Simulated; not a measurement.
# Sn2Te2, PBE: a self-consistent calculation at fixed positions

Program: an electronic-structure code (development build), plane waves with its own PAW datasets. The cell is a slab in vacuum. It was generated, and needn't be a real material.

## Input

Lengths are in Å, energies in eV and positions fractional. Keys for the starting density, mixing and convergence are left out.

```yaml
crystal:
  lattice:
    - [4.302318, 0.0, 0.0]
    - [-2.185648, 3.589754, 0.0]
    - [0.0, 0.0, 23.23952672]
  atoms:
    - { symbol: Sn, position: [0.688625, 0.241299, 0.48385599] }
    - { symbol: Sn, position: [0.49598, 0.571151, 0.63424384] }
    - { symbol: Te, position: [0.735137, 0.313744, 0.36575616] }
    - { symbol: Te, position: [0.383193, 0.582408, 0.51318878] }
kpoints:
  mp_grid: { grid: [5, 5, 1], shift: [0.5, 0.5, 0.0] }
magnetization:
  spin_polarized: false
scf:
  occupations: { method: gaussian, width: 0.2089 }
  lower_state_search: "off"
hamiltonian:
  pseudopotentials: { kind: paw }
  xc: pbe
efield:
  axis: 3
  dipole_correction: true
  amplitude: 0.214
basis:
  ecutwfc: 420
```

## Result

- Free energy: -26004.2755 eV per cell, -6501.0689 eV per atom (its zero depends on the PAW datasets)
- Energy extrapolated to zero smearing: -26004.2249 eV per cell
- Valence electrons: 60
- k-points at the start of the run: 13
- Spin: not polarised

Electrons near each atom are the smooth valence density's integral over a sphere (radii in Å: Sn 1.40, Te 1.40). The spheres may overlap, only waves up to 11 Å⁻¹ are summed, and the values aren't ionic charges.

| Atom | Electrons |
|---|---|
| Sn 1 | 12.66 |
| Sn 2 | 12.00 |
| Te 3 | 13.95 |
| Te 4 | 14.48 |

Long-wave Fourier components of the smooth valence density, as its integral over the cell times exp(-iG·r), in electrons:

| h k l | d, Å | Re | Im |
|---|---|---|---|
| 0 0 1 | 23.239 | -49.2 | -1.64 |
| 0 0 2 | 11.620 | 24.8 | 2.16 |
| 0 0 3 | 7.747 | -3.74 | -1.31 |
| 0 0 4 | 5.810 | -1.24 | -0.21 |
| 0 0 5 | 4.648 | -9.60 | 1.31 |
| 0 0 6 | 3.873 | 25.1 | -1.35 |
| 1 -1 0 | 3.706 | -6.81 | 6.45 |
| 1 0 0 | 3.675 | -22.1 | 12.1 |
| 1 -1 1 | 3.660 | -1.86 | 7.82 |
| 1 -1 -1 | 3.660 | 14.5 | -21.1 |
| 1 0 1 | 3.630 | 28.1 | -14.9 |
| 1 0 -1 | 3.630 | 8.72 | -1.93 |
| 0 1 0 | 3.590 | -21.4 | -9.86 |
| 0 1 1 | 3.548 | 5.39 | 3.92 |

This state isn't known to be the ground state.
